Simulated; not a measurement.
# B4F8, a composed functional: a self-consistent calculation at fixed positions

Program: an electronic-structure code (development build), plane waves with its own PAW datasets. The cell is a slab in vacuum. It was generated, and needn't be a real material.

## Input

Lengths are in Å, energies in eV and positions fractional. Keys for the starting density, mixing and convergence are left out.

```yaml
crystal:
  lattice:
    - [4.8177, 0.0, 0.0]
    - [-0.020126, -6.476052, 0.0]
    - [0.0, 0.0, 20.88823947]
  atoms:
    - { symbol: B, position: [0.47072, 0.052886, 0.40692755] }
    - { symbol: B, position: [0.904759, 0.562103, 0.4653376] }
    - { symbol: B, position: [0.295837, 0.92927, 0.59307246] }
    - { symbol: B, position: [0.836127, 0.430421, 0.53576847] }
    - { symbol: F, position: [0.613556, 0.206574, 0.43225571] }
    - { symbol: F, position: [0.757042, 0.695289, 0.44463595] }
    - { symbol: F, position: [0.141254, 0.793047, 0.57081585] }
    - { symbol: F, position: [0.001651, 0.302595, 0.55468357] }
    - { symbol: F, position: [0.216147, 0.044198, 0.43579571] }
    - { symbol: F, position: [0.14986, 0.536254, 0.43492124] }
    - { symbol: F, position: [0.513373, 0.960299, 0.56810822] }
    - { symbol: F, position: [0.594043, 0.468472, 0.56381329] }
kpoints:
  mp_grid: { grid: [4, 3, 1], shift: [0.5, 0.5, 0.0] }
magnetization:
  spin_polarized: false
scf:
  occupations: { method: gaussian, width: 0.0112 }
  lower_state_search: "off"
hamiltonian:
  pseudopotentials: { kind: paw }
  xc:
    exchange: { pbe: { weight: 1.0, kappa: 0.735, mu: 0.1383 } }
    correlation: { pbe: { weight: 1.0, beta: 0.0674 } }
efield:
  axis: 3
  dipole_correction: true
basis:
  ecutwfc: 420
```

## Result

- Free energy: -7010.9913 eV per cell, -584.2493 eV per atom (its zero depends on the PAW datasets)
- Energy extrapolated to zero smearing: -7010.9912 eV per cell
- Valence electrons: 68
- k-points at the start of the run: 6
- Spin: not polarised

Electrons near each atom are the smooth valence density's integral over a sphere (radii in Å: B 1.15, F 0.96). The spheres may overlap, only waves up to 11 Å⁻¹ are summed, and the values aren't ionic charges.

| Atom | Electrons |
|---|---|
| B 1 | 4.57 |
| B 2 | 5.89 |
| B 3 | 6.28 |
| B 4 | 5.88 |
| F 5 | 6.82 |
| F 6 | 6.93 |
| F 7 | 6.88 |
| F 8 | 6.91 |
| F 9 | 6.78 |
| F 10 | 6.81 |
| F 11 | 6.93 |
| F 12 | 6.83 |

Long-wave Fourier components of the smooth valence density, as its integral over the cell times exp(-iG·r), in electrons:

| h k l | d, Å | Re | Im |
|---|---|---|---|
| 0 0 1 | 20.888 | -61.9 | 0.18 |
| 0 0 2 | 10.444 | 45.2 | -0.23 |
| 0 0 3 | 6.963 | -22.2 | 0.10 |
| 0 1 0 | 6.476 | -1.09 | 0.12 |
| 0 1 1 | 6.186 | -0.05 | 0.19 |
| 0 1 -1 | 6.186 | 3.71 | -0.18 |
| 0 1 2 | 5.504 | -0.73 | -0.58 |
| 0 1 -2 | 5.504 | -6.49 | -0.05 |
| 0 0 4 | 5.222 | -1.76 | 0.21 |
| 1 0 0 | 4.818 | -0.43 | -1.21 |
| 0 1 3 | 4.742 | 2.92 | 0.84 |
| 0 1 -3 | 4.742 | 7.89 | 0.49 |
| 1 0 1 | 4.694 | 0.49 | 0.24 |
| 1 0 -1 | 4.694 | -0.76 | 0.91 |

This state isn't known to be the ground state.
